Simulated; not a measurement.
# Pt4Se4Mn2, a composed functional +U: a self-consistent calculation at fixed positions

Program: an electronic-structure code (development build), plane waves with its own PAW datasets. The cell is a known structure type with other elements put in, at an estimated volume. It was generated, and needn't be a real material.

## Input

Lengths are in Å, energies in eV and positions fractional. Keys for the starting density, mixing and convergence are left out.

```yaml
crystal:
  lattice:
    - [0.0, 0.0, 5.559681]
    - [6.217641, 0.0, 0.0]
    - [3.108821, 5.797747, -2.77984]
  atoms:
    - { symbol: Pt, position: [0.14753, 0.19177, 0.29506] }
    - { symbol: Pt, position: [0.85247, 0.80823, 0.70494] }
    - { symbol: Pt, position: [0.35247, 0.48683, 0.70494] }
    - { symbol: Pt, position: [0.64753, 0.51317, 0.29506] }
    - { symbol: Se, position: [0.89752, 0.29268, 0.79504] }
    - { symbol: Se, position: [0.10248, 0.70732, 0.20496] }
    - { symbol: Se, position: [0.60248, 0.08772, 0.20496] }
    - { symbol: Se, position: [0.39752, 0.91228, 0.79504] }
    - { symbol: Mn, position: [0.25, 0.0, 0.0] }
    - { symbol: Mn, position: [0.75, 0.0, 0.0] }
kpoints:
  mp_grid: { grid: [4, 4, 3], shift: [0.0, 0.0, 0.0] }
magnetization:
  spin_polarized: false
scf:
  occupations: { method: fermi_dirac }
  lower_state_search: "off"
hamiltonian:
  pseudopotentials: { kind: paw }
  xc: { exchange: r2scan, correlation: pbe }
  hubbard:
    projectors: all-electron-ortho-atomic
    sites: [{ species: Mn, l: d, u_eff: 6.69 }]
basis:
  ecutwfc: 500
```

## Result

- Free energy: -79837.0509 eV per cell, -7983.7051 eV per atom (its zero depends on the PAW datasets)
- Energy extrapolated to zero smearing: -79836.9354 eV per cell
- Valence electrons: 166
- k-points at the start of the run: 26
- Spin: not polarised

Electrons near each atom are the smooth valence density's integral over a sphere (radii in Å: Pt 1.40, Se 1.40, Mn 1.40). The spheres may overlap, only waves up to 11 Å⁻¹ are summed, and the values aren't ionic charges.

| Atom | Electrons |
|---|---|
| Pt 1 | 16.61 |
| Pt 2 | 16.61 |
| Pt 3 | 16.61 |
| Pt 4 | 16.61 |
| Se 5 | 15.33 |
| Se 6 | 15.33 |
| Se 7 | 15.33 |
| Se 8 | 15.33 |
| Mn 9 | 15.49 |
| Mn 10 | 15.49 |

Eigenvalues of the Hubbard occupation matrices (for one spin):

- Mn 9 3d: 0.28 0.31 0.42 0.96 0.97
- Mn 10 3d: 0.28 0.31 0.42 0.96 0.97

Long-wave Fourier components of the smooth valence density, as its integral over the cell times exp(-iG·r), in electrons:

| h k l | d, Å | Re | Im |
|---|---|---|---|
| 0 0 1 | 5.798 | 25.2 | 0.00 |
| 0 1 0 | 5.480 | 23.3 | 0.00 |
| 0 1 1 | 5.480 | 23.3 | 0.00 |
| 1 1 1 | 3.372 | 2.46 | 0.00 |
| 1 1 -1 | 3.372 | -2.46 | 0.00 |
| 1 -1 0 | 3.372 | -2.46 | 0.00 |
| 1 -1 -2 | 3.372 | 2.46 | 0.00 |
| 0 1 2 | 3.283 | 39.3 | 0.00 |
| 0 1 -1 | 3.283 | 39.3 | 0.00 |
| 0 2 1 | 3.109 | -30.5 | 0.00 |
| 0 0 2 | 2.899 | -51.0 | 0.00 |
| 2 0 -1 | 2.780 | 61.7 | 0.00 |
| 0 2 0 | 2.740 | 16.3 | 0.00 |
| 0 2 2 | 2.740 | 16.3 | 0.00 |

A later search on this cell and these settings reached a state 2.1 meV per atom lower, so the state above isn't the ground state.
